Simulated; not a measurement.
# GdNiGa3, r2SCAN: a self-consistent calculation at fixed positions

Program: an electronic-structure code (development build), plane waves with its own PAW datasets. The cell is a known structure type with other elements put in, at an estimated volume. It was generated, and needn't be a real material.

## Input

Lengths are in Å, energies in eV and positions fractional. Keys for the starting density, mixing and convergence are left out.

```yaml
crystal:
  lattice:
    - [0.0, 4.087113, 0.0]
    - [4.087113, 0.0, 0.0]
    - [2.043557, 2.043557, -5.225581]
  atoms:
    - { symbol: Gd, position: [0.11609, 0.11609, 0.76782] }
    - { symbol: Ni, position: [0.5141, 0.5141, 0.9718] }
    - { symbol: Ga, position: [0.86627, 0.36627, 0.26746] }
    - { symbol: Ga, position: [0.36627, 0.86627, 0.26746] }
    - { symbol: Ga, position: [0.7359, 0.7359, 0.5282] }
kpoints:
  mp_grid: { grid: [5, 5, 4], shift: [0.5, 0.5, 0.0] }
magnetization:
  spin_polarized: false
scf:
  occupations: { method: fermi_dirac }
  lower_state_search: standard
hamiltonian:
  pseudopotentials: { kind: paw }
  xc: r2scan
basis:
  ecutwfc: 500
```

## Result

- Free energy: -26556.9353 eV per cell, -5311.3871 eV per atom (its zero depends on the PAW datasets)
- Energy extrapolated to zero smearing: -26556.8523 eV per cell
- Valence electrons: 75
- k-points at the start of the run: 33
- Spin: not polarised

Electrons near each atom are the smooth valence density's integral over a sphere (radii in Å: Gd 1.40, Ni 1.38, Ga 1.40). The spheres may overlap, only waves up to 11 Å⁻¹ are summed, and the values aren't ionic charges.

| Atom | Electrons |
|---|---|
| Gd 1 | 15.87 |
| Ni 2 | 17.79 |
| Ga 3 | 12.24 |
| Ga 4 | 12.24 |
| Ga 5 | 12.52 |

Long-wave Fourier components of the smooth valence density, as its integral over the cell times exp(-iG·r), in electrons:

| h k l | d, Å | Re | Im |
|---|---|---|---|
| 0 0 1 | 5.226 | 4.11 | -3.05 |
| 0 1 0 | 3.806 | -6.62 | 3.21 |
| 0 1 1 | 3.806 | -6.62 | -3.22 |
| 1 0 0 | 3.806 | -6.62 | 3.21 |
| 1 0 1 | 3.806 | -6.62 | -3.22 |
| 1 1 1 | 2.890 | 14.6 | 0.00 |
| 1 -1 0 | 2.890 | 14.6 | 0.00 |
| 0 1 2 | 2.651 | -15.5 | 12.5 |
| 0 1 -1 | 2.651 | -15.5 | -12.5 |
| 1 0 2 | 2.651 | -15.5 | 12.5 |
| 1 0 -1 | 2.651 | -15.5 | -12.5 |
| 0 0 2 | 2.613 | -5.59 | 7.20 |
| 1 1 0 | 2.529 | 6.90 | -28.8 |
| 1 1 2 | 2.529 | 6.90 | 28.8 |

This state isn't known to be the ground state.
